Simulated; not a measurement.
# I6Tl2Pb2, a composed functional: a self-consistent calculation at fixed positions

Program: an electronic-structure code (development build), plane waves with its own PAW datasets. The cell is strained, with displaced atoms. It was generated, and needn't be a real material.

## Input

Lengths are in Å, energies in eV and positions fractional. Keys for the starting density, mixing and convergence are left out.

```yaml
crystal:
  lattice:
    - [4.754529, -0.154679, -0.019508]
    - [2.626172, -7.370717, 0.07543]
    - [0.050012, 0.13571, -11.996522]
  atoms:
    - { symbol: I, position: [0.931582, 0.144094, 0.760734] }
    - { symbol: I, position: [0.17498, 0.80796, 0.257171] }
    - { symbol: Tl, position: [0.304029, 0.492538, 0.747245] }
    - { symbol: Tl, position: [0.77891, 0.480112, 0.236947] }
    - { symbol: I, position: [0.667882, 0.710643, 0.953198] }
    - { symbol: I, position: [0.386786, 0.283993, 0.445672] }
    - { symbol: I, position: [0.309477, 0.270285, 0.05319] }
    - { symbol: I, position: [0.640571, 0.684128, 0.585108] }
    - { symbol: Pb, position: [0.062971, 0.00728, 0.005893] }
    - { symbol: Pb, position: [0.015834, 0.011796, 0.508138] }
kpoints:
  mp_grid: { grid: [4, 3, 2], shift: [0.0, 0.5, 0.5] }
magnetization:
  spin_polarized: false
scf:
  occupations: { method: fermi_dirac }
  lower_state_search: "off"
hamiltonian:
  pseudopotentials: { kind: paw }
  xc:
    exchange: { pbe: { weight: 1.0, kappa: 1.061, mu: 0.1288 } }
    correlation: pbe
basis:
  ecutwfc: 420
```

## Result

- Free energy: -90663.6801 eV per cell, -9066.3680 eV per atom (its zero depends on the PAW datasets)
- Energy extrapolated to zero smearing: -90663.6800 eV per cell
- Valence electrons: 156
- k-points at the start of the run: 12
- Spin: not polarised

Electrons near each atom are the smooth valence density's integral over a sphere (radii in Å: I 1.40, Tl 1.40, Pb 1.40). The spheres may overlap, only waves up to 11 Å⁻¹ are summed, and the values aren't ionic charges.

| Atom | Electrons |
|---|---|
| I 1 | 15.09 |
| I 2 | 15.08 |
| Tl 3 | 11.14 |
| Tl 4 | 11.15 |
| I 5 | 15.08 |
| I 6 | 15.06 |
| I 7 | 15.13 |
| I 8 | 15.07 |
| Pb 9 | 11.92 |
| Pb 10 | 11.80 |

Long-wave Fourier components of the smooth valence density, as the integral over the cell of the density times exp(-iG·r), in electrons:

| h k l | d, Å | Re | Im |
|---|---|---|---|
| 0 0 1 | 11.994 | 2.80 | 2.47 |
| 0 1 0 | 7.280 | 1.50 | -2.31 |
| 0 1 -1 | 6.289 | -1.30 | -0.80 |
| 0 1 1 | 6.160 | 6.49 | 2.11 |
| 0 0 2 | 5.997 | 14.5 | -5.42 |
| 0 1 -2 | 4.683 | 14.1 | -9.28 |
| 1 1 0 | 4.604 | 12.8 | -14.2 |
| 0 1 2 | 4.576 | 21.0 | -1.65 |
| 1 0 0 | 4.426 | 6.02 | -9.88 |
| 1 1 1 | 4.301 | -5.94 | -5.27 |
| 1 1 -1 | 4.296 | -13.0 | -9.36 |
| 1 0 1 | 4.174 | -8.50 | -2.16 |
| 1 0 -1 | 4.131 | 19.8 | -2.29 |
| 0 0 3 | 3.998 | 6.13 | 1.20 |

This state isn't known to be the ground state.
